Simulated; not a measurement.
# Ag2Ge2Er2, r2SCAN: a self-consistent calculation at fixed positions

Program: an electronic-structure code (development build), plane waves with its own PAW datasets. The cell is a known structure type with other elements put in, at an estimated volume. It was generated, and needn't be a real material.

## Input

Lengths are in Å, energies in eV and positions fractional. Keys for the starting density, mixing and convergence are left out.

```yaml
crystal:
  lattice:
    - [2.15873384, 3.73903522, 0.0]
    - [-2.15873384, 3.73903522, 0.0]
    - [0.0, 0.0, 7.94747095]
  atoms:
    - { symbol: Ag, position: [0.3333, 0.3334, 0.25] }
    - { symbol: Ag, position: [0.6666, 0.6667, 0.75] }
    - { symbol: Ge, position: [0.3333, 0.3334, 0.75] }
    - { symbol: Ge, position: [0.6666, 0.6667, 0.25] }
    - { symbol: Er, position: [0.0, 0.0, 0.0] }
    - { symbol: Er, position: [0.0, 0.0, 0.5] }
kpoints:
  mp_grid: { grid: [5, 5, 3], shift: [0.0, 0.0, 0.0] }
magnetization:
  spin_polarized: false
scf:
  occupations: { method: fermi_dirac, width: 0.0109 }
  lower_state_search: standard
hamiltonian:
  pseudopotentials: { kind: paw }
  xc: r2scan
basis:
  ecutwfc: 500
```

## Result

- Free energy: -48009.7976 eV per cell, -8001.6329 eV per atom (its zero depends on the PAW datasets)
- Energy extrapolated to zero smearing: -48009.7783 eV per cell
- Valence electrons: 110
- k-points at the start of the run: 18
- Spin: not polarised

Electrons near each atom are the smooth valence density's integral over a sphere (radii in Å: Ag 1.40, Ge 1.40, Er 1.40). The spheres may overlap, only waves up to 11 Å⁻¹ are summed, and the values aren't ionic charges.

| Atom | Electrons |
|---|---|
| Ag 1 | 18.36 |
| Ag 2 | 18.36 |
| Ge 3 | 13.19 |
| Ge 4 | 13.19 |
| Er 5 | 19.95 |
| Er 6 | 19.95 |

Long-wave Fourier components of the smooth valence density, as the integral over the cell of the density times exp(-iG·r), in electrons:

| h k l | d, Å | Re | Im |
|---|---|---|---|
| 0 0 2 | 3.974 | -18.3 | 0.00 |
| 1 0 0 | 3.739 | 7.45 | -0.01 |
| 0 1 0 | 3.739 | 7.45 | 0.01 |
| 1 1 0 | 3.739 | 7.46 | 0.00 |
| 1 0 1 | 3.383 | -5.67 | 0.00 |
| 1 0 -1 | 3.383 | 5.67 | 0.00 |
| 0 1 1 | 3.383 | -5.67 | 0.00 |
| 0 1 -1 | 3.383 | 5.67 | 0.00 |
| 1 1 1 | 3.383 | 5.68 | 0.00 |
| 1 1 -1 | 3.383 | -5.68 | 0.00 |
| 1 0 2 | 2.723 | 48.0 | 0.01 |
| 1 0 -2 | 2.723 | 48.0 | 0.01 |
| 0 1 2 | 2.723 | 48.0 | -0.01 |
| 0 1 -2 | 2.723 | 48.0 | -0.01 |

This state isn't known to be the ground state. Spin polarisation was switched off, and a magnetic state may lie much lower.
